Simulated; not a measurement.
# Si2Sb, r2SCAN: a self-consistent calculation at fixed positions

Program: an electronic-structure code (development build), plane waves with its own PAW datasets. The cell is a known structure type with other elements put in, then strained and with its atoms displaced. It was generated, and needn't be a real material.

## Input

Lengths are in Å, energies in eV and positions fractional. Keys for the starting density, mixing and convergence are left out.

```yaml
crystal:
  lattice:
    - [3.826611, -0.006009, -0.00275]
    - [-1.918509, 3.309133, -0.00046]
    - [-0.003245, -0.0025, 4.514545]
  atoms:
    - { symbol: Si, position: [0.288199, 0.707867, 0.509039] }
    - { symbol: Si, position: [0.706872, 0.37967, 0.557316] }
    - { symbol: Sb, position: [0.043038, 0.043016, 0.059901] }
kpoints:
  mp_grid: { grid: [5, 5, 4], shift: [0.5, 0.0, 0.5] }
magnetization:
  spin_polarized: false
scf:
  occupations: { method: cold, width: 0.0482 }
  lower_state_search: "off"
hamiltonian:
  pseudopotentials: { kind: paw }
  xc: r2scan
basis:
  ecutwfc: 500
```

## Result

- Free energy: -7774.1071 eV per cell, -2591.3690 eV per atom (its zero depends on the PAW datasets)
- Energy extrapolated to zero smearing: -7774.1071 eV per cell
- Valence electrons: 23
- k-points at the start of the run: 50
- Spin: not polarised

Electrons near each atom are the smooth valence density's integral over a sphere (radii in Å: Si 1.40, Sb 1.40). The spheres may overlap, only waves up to 11 Å⁻¹ are summed, and the values aren't ionic charges.

| Atom | Electrons |
|---|---|
| Si 1 | 3.89 |
| Si 2 | 3.84 |
| Sb 3 | 13.01 |

Long-wave Fourier components of the smooth valence density, as its integral over the cell times exp(-iG·r), in electrons:

| h k l | d, Å | Re | Im |
|---|---|---|---|
| 0 0 1 | 4.514 | 6.25 | -3.28 |
| 1 -1 0 | 3.317 | 7.66 | -0.56 |
| 1 0 0 | 3.308 | 8.58 | -2.57 |
| 0 1 0 | 3.306 | 7.82 | -2.15 |
| 1 -1 -1 | 2.674 | 8.23 | 3.37 |
| 1 -1 1 | 2.672 | 8.62 | -2.82 |
| 1 0 -1 | 2.670 | 8.43 | 0.98 |
| 0 1 -1 | 2.669 | 8.51 | 0.80 |
| 0 1 1 | 2.666 | 7.19 | -5.24 |
| 1 0 1 | 2.666 | 6.45 | -4.83 |
| 0 0 2 | 2.257 | 5.52 | -4.85 |
| 2 -1 0 | 1.913 | 5.06 | -1.54 |
| 1 -2 0 | 1.913 | 5.15 | 1.38 |
| 1 1 0 | 1.907 | 4.41 | -2.74 |

This state isn't known to be the ground state.
